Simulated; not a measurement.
# Cr4Br2, a composed functional: a self-consistent calculation at fixed positions

Program: an electronic-structure code (development build), plane waves with its own PAW datasets. The cell is a known structure type with other elements put in, at an estimated volume. It was generated, and needn't be a real material.

## Input

Lengths are in Å, energies in eV and positions fractional. Keys for the starting density, mixing and convergence are left out.

```yaml
crystal:
  lattice:
    - [0.0, 3.78848061, 3.78848061]
    - [3.78848061, 0.0, 3.78848061]
    - [3.78848061, 3.78848061, 0.0]
  atoms:
    - { symbol: Cr, position: [0.625, 0.625, 0.625] }
    - { symbol: Cr, position: [0.125, 0.625, 0.625] }
    - { symbol: Cr, position: [0.625, 0.625, 0.125] }
    - { symbol: Cr, position: [0.625, 0.125, 0.625] }
    - { symbol: Br, position: [0.0, 0.0, 0.0] }
    - { symbol: Br, position: [0.25, 0.25, 0.25] }
kpoints:
  mp_grid: { grid: [4, 4, 4], shift: [0.0, 0.0, 0.0] }
magnetization:
  spin_polarized: false
scf:
  occupations: { method: cold, width: 0.0205 }
  lower_state_search: "off"
hamiltonian:
  pseudopotentials: { kind: paw }
  xc: { exchange: rpw86, correlation: pbe }
basis:
  ecutwfc: 420
```

## Result

- Free energy: -19230.9935 eV per cell, -3205.1656 eV per atom (its zero depends on the PAW datasets)
- Energy extrapolated to zero smearing: -19230.9927 eV per cell
- Valence electrons: 70
- k-points at the start of the run: 8
- Spin: not polarised

Electrons near each atom are the smooth valence density's integral over a sphere (radii in Å: Cr 1.40, Br 1.40). The spheres may overlap, only waves up to 11 Å⁻¹ are summed, and the values aren't ionic charges.

| Atom | Electrons |
|---|---|
| Cr 1 | 13.17 |
| Cr 2 | 13.17 |
| Cr 3 | 13.17 |
| Cr 4 | 13.17 |
| Br 5 | 5.99 |
| Br 6 | 5.99 |

Long-wave Fourier components of the smooth valence density, as its integral over the cell times exp(-iG·r), in electrons:

| h k l | d, Å | Re | Im |
|---|---|---|---|
| 0 0 1 | 4.375 | -11.6 | 11.6 |
| 0 1 0 | 4.375 | -11.6 | 11.6 |
| 1 0 0 | 4.375 | -11.6 | 11.6 |
| 1 1 1 | 4.375 | -11.6 | -11.6 |
| 1 -1 0 | 2.679 | 4.73 | 0.00 |
| 0 1 -1 | 2.679 | 4.73 | 0.00 |
| 1 0 -1 | 2.679 | 4.73 | 0.00 |
| 1 2 1 | 2.679 | 4.73 | 0.00 |
| 2 1 1 | 2.679 | 4.73 | 0.00 |
| 1 1 2 | 2.679 | 4.73 | 0.00 |
| 0 2 1 | 2.284 | 12.0 | 12.0 |
| 1 1 -1 | 2.284 | 12.0 | -12.0 |
| 1 2 0 | 2.284 | 12.0 | 12.0 |
| 1 -1 1 | 2.284 | 12.0 | -12.0 |

This state isn't known to be the ground state.
